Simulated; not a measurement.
# GeCs2F6, PBE: a self-consistent calculation at fixed positions

Program: an electronic-structure code (development build), plane waves with its own PAW datasets. The cell is strained, with displaced atoms. It was generated, and needn't be a real material.

## Input

Lengths are in Å, energies in eV and positions fractional. Keys for the starting density, mixing and convergence are left out.

```yaml
crystal:
  lattice:
    - [0.002594, 4.527222, 4.484374]
    - [4.44646, -0.000341, 4.487309]
    - [4.439006, 4.522703, 0.007113]
  atoms:
    - { symbol: Ge, position: [0.99974, 0.005211, 0.998566] }
    - { symbol: Cs, position: [0.246493, 0.243613, 0.254105] }
    - { symbol: Cs, position: [0.746213, 0.749491, 0.745644] }
    - { symbol: F, position: [0.79206, 0.179804, 0.223117] }
    - { symbol: F, position: [0.202342, 0.802223, 0.191773] }
    - { symbol: F, position: [0.181825, 0.81, 0.809961] }
    - { symbol: F, position: [0.813513, 0.174346, 0.805914] }
    - { symbol: F, position: [0.195228, 0.205084, 0.796033] }
    - { symbol: F, position: [0.800868, 0.814927, 0.19994] }
kpoints:
  mp_grid: { grid: [4, 4, 4], shift: [0.5, 0.0, 0.0] }
magnetization:
  spin_polarized: false
scf:
  occupations: { method: fermi_dirac }
  lower_state_search: "off"
hamiltonian:
  pseudopotentials: { kind: paw }
  xc: pbe
basis:
  ecutwfc: 420
```

## Result

- Free energy: -20494.1776 eV per cell, -2277.1308 eV per atom (its zero depends on the PAW datasets)
- Energy extrapolated to zero smearing: -20494.1776 eV per cell
- Valence electrons: 74
- k-points at the start of the run: 32
- Spin: not polarised

Electrons near each atom are the smooth valence density's integral over a sphere (radii in Å: Ge 1.40, Cs 1.40, F 0.96). The spheres may overlap, only waves up to 11 Å⁻¹ are summed, and the values aren't ionic charges.

| Atom | Electrons |
|---|---|
| Ge 1 | 16.30 |
| Cs 2 | 6.68 |
| Cs 3 | 6.67 |
| F 4 | 6.76 |
| F 5 | 6.76 |
| F 6 | 6.82 |
| F 7 | 6.81 |
| F 8 | 6.77 |
| F 9 | 6.80 |

Long-wave Fourier components of the smooth valence density, as its integral over the cell times exp(-iG·r), in electrons:

| h k l | d, Å | Re | Im |
|---|---|---|---|
| 0 1 0 | 5.180 | 26.6 | -0.08 |
| 1 1 1 | 5.180 | 24.8 | -0.27 |
| 1 0 0 | 5.176 | 24.8 | 0.22 |
| 0 0 1 | 5.169 | 23.4 | -0.21 |
| 1 0 1 | 4.525 | 16.4 | 0.32 |
| 1 1 0 | 4.482 | 16.0 | 1.44 |
| 0 1 1 | 4.441 | 16.2 | 0.60 |
| 2 1 1 | 3.186 | 10.1 | 1.71 |
| 0 1 -1 | 3.183 | 10.3 | 1.41 |
| 1 -1 0 | 3.171 | 11.2 | 1.79 |
| 1 1 2 | 3.168 | 9.47 | 0.43 |
| 1 2 1 | 3.159 | 10.7 | 1.62 |
| 1 0 -1 | 3.151 | 9.39 | -2.26 |
| 2 0 1 | 2.723 | 7.95 | 1.36 |

This state isn't known to be the ground state.
